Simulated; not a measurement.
# Be2, r2SCAN: a self-consistent calculation at fixed positions

Program: an electronic-structure code (development build), plane waves with its own PAW datasets. The cell is a known structure type with other elements put in, then strained and with its atoms displaced. It was generated, and needn't be a real material.

## Input

Lengths are in Å, energies in eV and positions fractional. Keys for the starting density, mixing and convergence are left out.

```yaml
crystal:
  lattice:
    - [2.489793, 0.037902, -0.011818]
    - [0.037902, 2.529165, -0.002184]
    - [-0.011818, -0.002184, 2.529024]
  atoms:
    - { symbol: Be, position: [0.96749, 0.98225, 0.042356] }
    - { symbol: Be, position: [0.483347, 0.546364, 0.487986] }
kpoints:
  mp_grid: { grid: [7, 7, 7], shift: [0.0, 0.0, 0.5] }
magnetization:
  spin_polarized: false
scf:
  occupations: { method: fermi_dirac, width: 0.0214 }
  lower_state_search: "off"
hamiltonian:
  pseudopotentials: { kind: paw }
  xc: r2scan
basis:
  ecutwfc: 500
```

## Result

- Free energy: -186.3011 eV per cell, -93.1505 eV per atom (its zero depends on the PAW datasets)
- Energy extrapolated to zero smearing: -186.3007 eV per cell
- Valence electrons: 4
- k-points at the start of the run: 172
- Spin: not polarised

Electrons near each atom are the smooth valence density's integral over a sphere (radii in Å: Be 1.31). The spheres may overlap, only waves up to 11 Å⁻¹ are summed, and the values aren't ionic charges.

| Atom | Electrons |
|---|---|
| Be 1 | 2.40 |
| Be 2 | 2.40 |

Long-wave Fourier components of the smooth valence density, as its integral over the cell times exp(-iG·r), in electrons:

| h k l | d, Å | Re | Im |
|---|---|---|---|
| 0 0 1 | 2.529 | -0.02 | -0.16 |
| 0 1 0 | 2.528 | 0.02 | 0.19 |
| 1 0 0 | 2.489 | -0.01 | 0.04 |
| 1 1 0 | 1.801 | -0.06 | 0.00 |
| 0 1 -1 | 1.789 | -0.09 | 0.00 |
| 0 1 1 | 1.787 | -0.07 | 0.01 |
| 1 0 -1 | 1.782 | -0.09 | -0.02 |
| 1 0 1 | 1.766 | -0.10 | -0.01 |
| 1 -1 0 | 1.748 | -0.09 | -0.02 |
| 1 1 -1 | 1.472 | 0.01 | -0.05 |
| 1 -1 1 | 1.434 | -0.01 | 0.03 |
| 0 0 2 | 1.264 | -0.08 | 0.02 |
| 0 2 0 | 1.264 | -0.07 | 0.01 |
| 2 0 0 | 1.244 | -0.07 | -0.02 |

This state isn't known to be the ground state.
